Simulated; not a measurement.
# Sc3F6, BLYP: a self-consistent calculation at fixed positions

Program: an electronic-structure code (development build), plane waves with its own PAW datasets. The cell is a known structure type with other elements put in, at an estimated volume. It was generated, and needn't be a real material.

## Input

Lengths are in Å, energies in eV and positions fractional. Keys for the starting density, mixing and convergence are left out.

```yaml
crystal:
  lattice:
    - [5.332678, 0.0, 0.0]
    - [-2.666339, 4.618238, 0.0]
    - [0.0, 0.0, 5.898024]
  atoms:
    - { symbol: Sc, position: [0.47, 0.0, 0.3333] }
    - { symbol: Sc, position: [0.0, 0.47, 0.66663] }
    - { symbol: Sc, position: [0.53, 0.53, 0.99997] }
    - { symbol: F, position: [0.419, 0.269, 0.213] }
    - { symbol: F, position: [0.731, 0.15, 0.54633] }
    - { symbol: F, position: [0.85, 0.581, 0.87967] }
    - { symbol: F, position: [0.269, 0.419, 0.787] }
    - { symbol: F, position: [0.15, 0.731, 0.45367] }
    - { symbol: F, position: [0.581, 0.85, 0.12033] }
kpoints:
  mp_grid: { grid: [4, 4, 3], shift: [0.0, 0.0, 0.0] }
magnetization:
  spin_polarized: false
scf:
  occupations: { method: fermi_dirac, width: 0.0698 }
  lower_state_search: "off"
hamiltonian:
  pseudopotentials: { kind: paw }
  xc: blyp
basis:
  ecutwfc: 420
```

## Result

- Free energy: -11291.4194 eV per cell, -1254.6022 eV per atom (its zero depends on the PAW datasets)
- Energy extrapolated to zero smearing: -11291.3392 eV per cell
- Valence electrons: 75
- k-points at the start of the run: 10
- Spin: not polarised

Electrons near each atom are the smooth valence density's integral over a sphere (radii in Å: Sc 1.40, F 0.96). The spheres may overlap, only waves up to 11 Å⁻¹ are summed, and the values aren't ionic charges.

| Atom | Electrons |
|---|---|
| Sc 1 | 12.28 |
| Sc 2 | 12.28 |
| Sc 3 | 12.28 |
| F 4 | 6.94 |
| F 5 | 6.94 |
| F 6 | 6.94 |
| F 7 | 6.94 |
| F 8 | 6.94 |
| F 9 | 6.94 |

Long-wave Fourier components of the smooth valence density, as its integral over the cell times exp(-iG·r), in electrons:

| h k l | d, Å | Re | Im |
|---|---|---|---|
| 0 1 0 | 4.618 | -13.1 | 0.00 |
| 1 0 0 | 4.618 | -13.1 | 0.00 |
| 1 -1 0 | 4.618 | -13.1 | 0.00 |
| 0 1 1 | 3.636 | -9.82 | -17.0 |
| 0 1 -1 | 3.636 | -15.0 | 26.1 |
| 1 0 1 | 3.636 | -15.0 | 26.1 |
| 1 0 -1 | 3.636 | -9.83 | -17.0 |
| 1 -1 1 | 3.636 | 19.7 | 0.00 |
| 1 -1 -1 | 3.636 | 30.1 | 0.00 |
| 1 1 0 | 2.666 | -11.6 | 7.82 |
| 1 -2 0 | 2.666 | -11.6 | 7.82 |
| 2 -1 0 | 2.666 | -11.6 | -7.82 |
| 0 1 2 | 2.486 | -4.51 | 7.80 |
| 0 1 -2 | 2.486 | 6.04 | 10.5 |

This state isn't known to be the ground state.
